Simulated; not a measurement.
# LaSi2O2, HSE06: a self-consistent calculation at fixed positions

Program: an electronic-structure code (development build), plane waves with its own PAW datasets. The cell is a known structure type with other elements put in, then strained and with its atoms displaced. It was generated, and needn't be a real material.

## Input

Lengths are in Å, energies in eV and positions fractional. Keys for the starting density, mixing and convergence are left out.

```yaml
crystal:
  lattice:
    - [0.035908, 3.79514, 0.041733]
    - [3.892748, 0.035908, -0.141347]
    - [2.141627, 1.863176, -4.908218]
  atoms:
    - { symbol: La, position: [0.02161, 0.013108, 0.978462] }
    - { symbol: Si, position: [0.399919, 0.374724, 0.247255] }
    - { symbol: Si, position: [0.615644, 0.570916, 0.766306] }
    - { symbol: O, position: [0.749711, 0.26644, 0.494535] }
    - { symbol: O, position: [0.24575, 0.762238, 0.507035] }
kpoints:
  mp_grid: { grid: [3, 3, 2], shift: [0, 0, 0] }
magnetization:
  spin_polarized: false
scf:
  occupations: { method: fermi_dirac }
hamiltonian:
  pseudopotentials: { kind: paw }
  xc: hse06
basis:
  ecutwfc: 420
```

## Result

The hybrid ran on the mesh above. Its free energy and density were then corrected to a 5×5×4 mesh, by adding the change that a PBE run showed between the two meshes.

- Free energy: -8658.2830 eV per cell, -1731.6566 eV per atom (its zero depends on the PAW datasets)
- Valence electrons: 31
- k-points at the start of the run: 10
- Spin: not polarised

Electrons near each atom are the smooth valence density's integral over a sphere (radii in Å: La 1.40, Si 1.40, O 0.95). The spheres may overlap, only waves up to 11 Å⁻¹ are summed, and the values aren't ionic charges.

| Atom | Electrons |
|---|---|
| La 1 | 8.38 |
| Si 2 | 3.29 |
| Si 3 | 3.38 |
| O 4 | 5.56 |
| O 5 | 5.56 |

Long-wave Fourier components of the smooth valence density, as its integral over the cell times exp(-iG·r), in electrons:

| h k l | d, Å | Re | Im |
|---|---|---|---|
| 0 0 1 | 4.848 | -3.12 | 1.03 |
| 0 1 1 | 3.700 | 3.02 | 0.02 |
| 1 0 0 | 3.561 | 2.74 | -0.57 |
| 0 1 0 | 3.518 | 2.40 | -0.81 |
| 1 0 1 | 3.506 | 3.16 | 0.17 |
| 1 1 1 | 2.741 | -3.75 | 0.54 |
| 1 -1 0 | 2.688 | -3.82 | -1.34 |
| 0 1 2 | 2.579 | 4.15 | 0.52 |
| 1 0 -1 | 2.488 | 2.56 | -0.73 |
| 1 0 2 | 2.433 | 2.42 | 0.33 |
| 0 0 2 | 2.424 | 9.46 | 0.74 |
| 1 1 2 | 2.423 | 10.0 | -0.49 |
| 1 -1 -1 | 2.420 | 10.0 | 0.31 |
| 0 1 -1 | 2.400 | 2.91 | -0.58 |

This state isn't known to be the ground state.
